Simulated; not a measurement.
# P2Rb6, PBE: a self-consistent calculation at fixed positions

Program: an electronic-structure code (development build), plane waves with its own PAW datasets. The cell is a slab in vacuum. It was generated, and needn't be a real material.

## Input

Lengths are in Å, energies in eV and positions fractional. Keys for the starting density, mixing and convergence are left out.

```yaml
crystal:
  lattice:
    - [6.03387, 0.0, 0.0]
    - [0.000103, 10.697727, 0.0]
    - [0.0, 0.0, 19.4079253]
  atoms:
    - { symbol: P, position: [0.090477, 0.255075, 0.59037944] }
    - { symbol: P, position: [0.591108, 0.746851, 0.49519015] }
    - { symbol: Rb, position: [0.093515, 0.247594, 0.40962056] }
    - { symbol: Rb, position: [0.096439, 0.752054, 0.4153174] }
    - { symbol: Rb, position: [0.07439, 0.580539, 0.58901497] }
    - { symbol: Rb, position: [0.577179, 0.075944, 0.49703664] }
    - { symbol: Rb, position: [0.093273, 0.917241, 0.58719649] }
    - { symbol: Rb, position: [0.584754, 0.407016, 0.50009022] }
kpoints:
  mp_grid: { grid: [3, 2, 1], shift: [0.0, 0.0, 0.0] }
magnetization:
  spin_polarized: false
scf:
  occupations: { method: fermi_dirac }
hamiltonian:
  pseudopotentials: { kind: paw }
  xc: pbe
basis:
  ecutwfc: 420
efield:
  axis: 3
  dipole_correction: true
```

## Result

- Free energy: -21114.1213 eV per cell, -2639.2652 eV per atom (its zero depends on the PAW datasets)
- Energy extrapolated to zero smearing: -21114.0162 eV per cell
- Valence electrons: 64
- k-points at the start of the run: 4
- Spin: not polarised

Electrons near each atom are the smooth valence density's integral over a sphere (radii in Å: P 1.39, Rb 1.40). The spheres may overlap, only waves up to 11 Å⁻¹ are summed, and the values aren't ionic charges.

| Atom | Electrons |
|---|---|
| P 1 | 4.03 |
| P 2 | 4.09 |
| Rb 3 | 7.45 |
| Rb 4 | 7.46 |
| Rb 5 | 7.45 |
| Rb 6 | 7.46 |
| Rb 7 | 7.45 |
| Rb 8 | 7.45 |

Long-wave Fourier components of the smooth valence density, as its integral over the cell times exp(-iG·r), in electrons:

| h k l | d, Å | Re | Im |
|---|---|---|---|
| 0 0 1 | 19.408 | -56.6 | 2.49 |
| 0 1 0 | 10.698 | 0.36 | -0.34 |
| 0 0 2 | 9.704 | 37.9 | -3.89 |
| 0 1 1 | 9.369 | -1.89 | 0.02 |
| 0 1 -1 | 9.369 | 1.11 | 0.89 |
| 0 1 2 | 7.188 | 2.85 | -0.28 |
| 0 1 -2 | 7.188 | -1.95 | -1.66 |
| 0 0 3 | 6.469 | -16.2 | 3.60 |
| 1 0 0 | 6.034 | 11.2 | -7.93 |
| 1 0 1 | 5.762 | -6.19 | 7.75 |
| 1 0 -1 | 5.762 | -8.08 | 2.91 |
| 0 1 3 | 5.536 | -2.85 | 1.42 |
| 0 1 -3 | 5.536 | 1.89 | 2.79 |
| 0 2 0 | 5.349 | -8.15 | 0.84 |

This state isn't known to be the ground state.
